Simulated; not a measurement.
# ZrSi3, PBE: a self-consistent calculation at fixed positions

Program: an electronic-structure code (development build), plane waves with its own PAW datasets. The cell is a known structure type with other elements put in, at an estimated volume. It was generated, and needn't be a real material.

## Input

Lengths are in Å, energies in eV and positions fractional. Keys for the starting density, mixing and convergence are left out.

```yaml
crystal:
  lattice:
    - [3.915838, 0.0, 0.0]
    - [0.0, 3.915838, 0.0]
    - [0.0, 0.0, 3.915838]
  atoms:
    - { symbol: Zr, position: [0.0, 0.0, 0.0] }
    - { symbol: Si, position: [0.0, 0.5, 0.5] }
    - { symbol: Si, position: [0.5, 0.0, 0.5] }
    - { symbol: Si, position: [0.5, 0.5, 0.0] }
kpoints:
  mp_grid: { grid: [5, 5, 5], shift: [0.0, 0.0, 0.0] }
magnetization:
  spin_polarized: false
scf:
  occupations: { method: fermi_dirac, width: 0.0648 }
  lower_state_search: "off"
hamiltonian:
  pseudopotentials: { kind: paw }
  xc: pbe
basis:
  ecutwfc: 420
```

## Result

- Free energy: -6091.6466 eV per cell, -1522.9117 eV per atom (its zero depends on the PAW datasets)
- Energy extrapolated to zero smearing: -6091.6261 eV per cell
- Valence electrons: 24
- k-points at the start of the run: 10
- Spin: not polarised

Electrons near each atom are the smooth valence density's integral over a sphere (radii in Å: Zr 1.40, Si 1.40). The spheres may overlap, only waves up to 11 Å⁻¹ are summed, and the values aren't ionic charges.

| Atom | Electrons |
|---|---|
| Zr 1 | 10.36 |
| Si 2 | 3.53 |
| Si 3 | 3.53 |
| Si 4 | 3.53 |

Long-wave Fourier components of the smooth valence density, as its integral over the cell times exp(-iG·r), in electrons:

| h k l | d, Å | Re | Im |
|---|---|---|---|
| 0 0 1 | 3.916 | 5.83 | 0.00 |
| 0 1 0 | 3.916 | 5.83 | 0.00 |
| 1 0 0 | 3.916 | 5.83 | 0.00 |
| 0 1 1 | 2.769 | 4.50 | 0.00 |
| 0 1 -1 | 2.769 | 4.50 | 0.00 |
| 1 0 1 | 2.769 | 4.50 | 0.00 |
| 1 0 -1 | 2.769 | 4.50 | 0.00 |
| 1 1 0 | 2.769 | 4.50 | 0.00 |
| 1 -1 0 | 2.769 | 4.50 | 0.00 |
| 1 1 1 | 2.261 | 4.73 | 0.00 |
| 1 1 -1 | 2.261 | 4.73 | 0.00 |
| 1 -1 1 | 2.261 | 4.73 | 0.00 |
| 1 -1 -1 | 2.261 | 4.73 | 0.00 |
| 0 0 2 | 1.958 | 2.88 | 0.00 |

This state isn't known to be the ground state.
